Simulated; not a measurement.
# SO2, r2SCAN: a self-consistent calculation at fixed positions

Program: an electronic-structure code (development build), plane waves with its own PAW datasets. The cell is a known structure type with other elements put in, then strained and with its atoms displaced. It was generated, and needn't be a real material.

## Input

Lengths are in Å, energies in eV and positions fractional. Keys for the starting density, mixing and convergence are left out.

```yaml
crystal:
  lattice:
    - [0.012599, 2.538928, 2.572576]
    - [2.568716, 0.013119, 2.572056]
    - [2.576521, 2.546215, 0.005313]
  atoms:
    - { symbol: S, position: [0.055678, 0.954354, 0.993492] }
    - { symbol: O, position: [0.246916, 0.25731, 0.255454] }
    - { symbol: O, position: [0.707923, 0.770459, 0.756152] }
kpoints:
  mp_grid: { grid: [6, 6, 6], shift: [0.0, 0.0, 0.5] }
magnetization:
  spin_polarized: false
scf:
  occupations: { method: gaussian, width: 0.0168 }
  lower_state_search: "off"
hamiltonian:
  pseudopotentials: { kind: paw }
  xc: r2scan
basis:
  ecutwfc: 500
```

## Result

- Free energy: -2035.7709 eV per cell, -678.5903 eV per atom (its zero depends on the PAW datasets)
- Energy extrapolated to zero smearing: -2035.7709 eV per cell
- Valence electrons: 18
- k-points at the start of the run: 108
- Spin: not polarised

Electrons near each atom are the smooth valence density's integral over a sphere (radii in Å: S 1.32, O 0.95). The spheres may overlap, only waves up to 11 Å⁻¹ are summed, and the values aren't ionic charges.

| Atom | Electrons |
|---|---|
| S 1 | 4.90 |
| O 2 | 5.46 |
| O 3 | 5.50 |

Long-wave Fourier components of the smooth valence density, as its integral over the cell times exp(-iG·r), in electrons:

| h k l | d, Å | Re | Im |
|---|---|---|---|
| 1 1 1 | 2.965 | 2.93 | -0.04 |
| 0 0 1 | 2.957 | 2.26 | 0.07 |
| 1 0 0 | 2.945 | 1.05 | -0.77 |
| 0 1 0 | 2.944 | 2.49 | 0.50 |
| 1 1 0 | 2.570 | -6.11 | -0.53 |
| 0 1 1 | 2.566 | -6.17 | 1.48 |
| 1 0 1 | 2.536 | -6.09 | -1.29 |
| 1 2 1 | 1.817 | 5.54 | -0.23 |
| 1 0 -1 | 1.814 | 5.44 | 0.74 |
| 1 1 2 | 1.811 | 5.52 | -0.09 |
| 2 1 1 | 1.807 | 5.33 | 0.65 |
| 0 1 -1 | 1.803 | 5.48 | -0.14 |
| 1 -1 0 | 1.797 | 5.20 | 0.88 |
| 1 2 2 | 1.550 | -0.07 | 0.04 |

This state isn't known to be the ground state.
